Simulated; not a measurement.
# Si2Ni2Tm, PBE: a self-consistent calculation at fixed positions

Program: an electronic-structure code (development build), plane waves with its own PAW datasets. The cell is a known structure type with other elements put in, then strained and with its atoms displaced. It was generated, and needn't be a real material.

## Input

Lengths are in Å, energies in eV and positions fractional. Keys for the starting density, mixing and convergence are left out.

```yaml
crystal:
  lattice:
    - [0.010239, 3.965245, 0.000939]
    - [3.955776, 0.010239, 0.02398]
    - [1.954488, 1.986626, -4.673045]
  atoms:
    - { symbol: Si, position: [0.365717, 0.352894, 0.258069] }
    - { symbol: Si, position: [0.613711, 0.608552, 0.732099] }
    - { symbol: Ni, position: [0.249077, 0.767524, 0.499092] }
    - { symbol: Ni, position: [0.743429, 0.266318, 0.488979] }
    - { symbol: Tm, position: [0.975418, 0.00222, 0.019626] }
kpoints:
  mp_grid: { grid: [5, 5, 4], shift: [0.5, 0.0, 0.5] }
magnetization:
  spin_polarized: false
scf:
  occupations: { method: fermi_dirac }
  lower_state_search: "off"
hamiltonian:
  pseudopotentials: { kind: paw }
  xc: pbe
basis:
  ecutwfc: 420
```

## Result

- Free energy: -25865.9834 eV per cell, -5173.1967 eV per atom (its zero depends on the PAW datasets)
- Energy extrapolated to zero smearing: -25865.7680 eV per cell
- Valence electrons: 67
- k-points at the start of the run: 50
- Spin: not polarised

Electrons near each atom are the smooth valence density's integral over a sphere (radii in Å: Si 1.40, Ni 1.38, Tm 1.40). The spheres may overlap, only waves up to 11 Å⁻¹ are summed, and the values aren't ionic charges.

| Atom | Electrons |
|---|---|
| Si 1 | 3.89 |
| Si 2 | 3.86 |
| Ni 3 | 18.13 |
| Ni 4 | 18.14 |
| Tm 5 | 20.94 |

Long-wave Fourier components of the smooth valence density, as the integral over the cell of the density times exp(-iG·r), in electrons:

| h k l | d, Å | Re | Im |
|---|---|---|---|
| 0 0 1 | 4.685 | -13.1 | -3.58 |
| 0 1 0 | 3.660 | 15.2 | -0.57 |
| 1 0 0 | 3.652 | 14.3 | 2.52 |
| 1 0 1 | 3.651 | 16.7 | 0.42 |
| 0 1 1 | 3.628 | 14.0 | -2.67 |
| 1 1 1 | 2.808 | -9.49 | 1.89 |
| 1 -1 0 | 2.793 | -9.50 | -1.02 |
| 0 1 -1 | 2.466 | 15.2 | 1.51 |
| 1 0 -1 | 2.454 | 13.7 | 3.82 |
| 1 0 2 | 2.453 | 12.6 | -1.36 |
| 0 1 2 | 2.437 | 15.6 | -3.42 |
| 1 1 0 | 2.418 | 37.5 | -0.12 |
| 1 -1 1 | 2.408 | 37.1 | 4.64 |
| 1 1 2 | 2.399 | 37.2 | -1.70 |

This state isn't known to be the ground state. Spin polarisation was switched off, and a magnetic state may lie much lower.
